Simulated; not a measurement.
# PbCu, HSE06: a self-consistent calculation at fixed positions

Program: an electronic-structure code (development build), plane waves with its own PAW datasets. The cell is a known structure type with other elements put in, then strained and with its atoms displaced. It was generated, and needn't be a real material.

## Input

Lengths are in Å, energies in eV and positions fractional. Keys for the starting density, mixing and convergence are left out.

```yaml
crystal:
  lattice:
    - [3.337361, -0.028909, 0.022919]
    - [-0.028909, 3.517762, 0.020437]
    - [0.022919, 0.020437, 3.470715]
  atoms:
    - { symbol: Pb, position: [0.921133, 0.935892, 0.960166] }
    - { symbol: Cu, position: [0.562497, 0.587921, 0.52044] }
kpoints:
  mp_grid: { grid: [3, 3, 3], shift: [0, 0, 0] }
magnetization:
  spin_polarized: false
scf:
  occupations: { method: fermi_dirac, width: 0.0781 }
hamiltonian:
  pseudopotentials: { kind: paw }
  xc: hse06
basis:
  ecutwfc: 420
```

## Result

The hybrid ran on the mesh above. Its free energy and density were then corrected to a 5×5×5 mesh, by adding the change that a PBE run showed between the two meshes.

- Free energy: -18532.9999 eV per cell, -9266.5000 eV per atom (its zero depends on the PAW datasets)
- Valence electrons: 33
- k-points at the start of the run: 14
- Spin: not polarised

Electrons near each atom are the smooth valence density's integral over a sphere (radii in Å: Pb 1.40, Cu 1.40). The spheres may overlap, only waves up to 11 Å⁻¹ are summed, and the values aren't ionic charges.

| Atom | Electrons |
|---|---|
| Pb 1 | 12.19 |
| Cu 2 | 18.64 |

Long-wave Fourier components of the smooth valence density, as its integral over the cell times exp(-iG·r), in electrons:

| h k l | d, Å | Re | Im |
|---|---|---|---|
| 0 1 0 | 3.517 | -5.25 | 11.6 |
| 0 0 1 | 3.470 | -7.07 | 4.12 |
| 1 0 0 | 3.337 | -6.78 | 9.83 |
| 0 1 1 | 2.485 | 15.0 | -4.81 |
| 0 1 -1 | 2.456 | 17.8 | -4.56 |
| 1 -1 0 | 2.442 | 18.8 | 2.64 |
| 1 0 1 | 2.422 | 15.5 | -2.67 |
| 1 1 0 | 2.400 | 11.1 | -6.17 |
| 1 0 -1 | 2.389 | 18.0 | -2.04 |
| 1 -1 1 | 1.998 | -7.40 | 1.09 |
| 1 -1 -1 | 1.995 | -6.74 | -3.92 |
| 1 1 1 | 1.991 | -3.64 | 13.9 |
| 1 1 -1 | 1.958 | -4.40 | 10.7 |
| 0 2 0 | 1.759 | 6.88 | -6.78 |

This state isn't known to be the ground state.
